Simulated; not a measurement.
# SrCd2Br2, PBE0 with spin-orbit coupling: a self-consistent calculation at fixed positions

Program: an electronic-structure code (development build), plane waves with its own PAW datasets. The cell is a known structure type with other elements put in, at an estimated volume. It was generated, and needn't be a real material.

## Input

Lengths are in Å, energies in eV and positions fractional. Keys for the starting density, mixing and convergence are left out.

```yaml
crystal:
  lattice:
    - [2.396156, 4.15026, 0.0]
    - [-2.396156, 4.15026, 0.0]
    - [0.0, 0.0, 7.960387]
  atoms:
    - { symbol: Sr, position: [0.0, 0.0, 0.0] }
    - { symbol: Cd, position: [0.3333, 0.3334, 0.6308] }
    - { symbol: Cd, position: [0.6667, 0.6666, 0.3692] }
    - { symbol: Br, position: [0.3333, 0.3334, 0.2508] }
    - { symbol: Br, position: [0.6667, 0.6666, 0.7492] }
kpoints:
  mp_grid: { grid: [3, 3, 1], shift: [0, 0, 0] }
magnetization:
  noncollinear: true
  spin_orbit: true
scf:
  occupations: { method: fermi_dirac, width: 0.0208 }
hamiltonian:
  pseudopotentials: { kind: paw_fr }
  xc: pbe0
basis:
  ecutwfc: 420
```

## Result

The hybrid ran on the mesh above. Its free energy and density were then corrected to a 4×4×3 mesh, by adding the change that a PBE run showed between the two meshes.

- Free energy: -25629.3414 eV per cell, -5125.8683 eV per atom (its zero depends on the PAW datasets)
- Valence electrons: 64
- k-points at the start of the run: 4
- Spin: spinor wavefunctions, with every site's spin moment under 0.01 μB

Electrons near each atom are the smooth valence density's integral over a sphere (radii in Å: Sr 1.40, Cd 1.40, Br 1.40). The spheres may overlap, only waves up to 11 Å⁻¹ are summed, and the values aren't ionic charges.

| Atom | Electrons |
|---|---|
| Sr 1 | 7.89 |
| Cd 2 | 18.72 |
| Cd 3 | 18.72 |
| Br 4 | 6.12 |
| Br 5 | 6.12 |

Long-wave Fourier components of the smooth valence density, as its integral over the cell times exp(-iG·r), in electrons:

| h k l | d, Å | Re | Im |
|---|---|---|---|
| 0 0 1 | 7.960 | -17.1 | 0.00 |
| 0 1 0 | 4.150 | -14.3 | 0.00 |
| 1 0 0 | 4.150 | -14.3 | 0.00 |
| 1 1 0 | 4.150 | -14.3 | 0.00 |
| 0 0 2 | 3.980 | -4.94 | 0.00 |
| 0 1 1 | 3.680 | 28.4 | 0.00 |
| 0 1 -1 | 3.680 | 3.38 | 0.00 |
| 1 0 1 | 3.680 | 28.4 | 0.00 |
| 1 0 -1 | 3.680 | 3.36 | 0.00 |
| 1 1 1 | 3.680 | 3.36 | 0.00 |
| 1 1 -1 | 3.680 | 28.4 | 0.00 |
| 0 1 2 | 2.873 | -14.7 | 0.00 |
| 0 1 -2 | 2.873 | 30.6 | 0.00 |
| 1 0 2 | 2.873 | -14.7 | 0.00 |

This state isn't known to be the ground state.
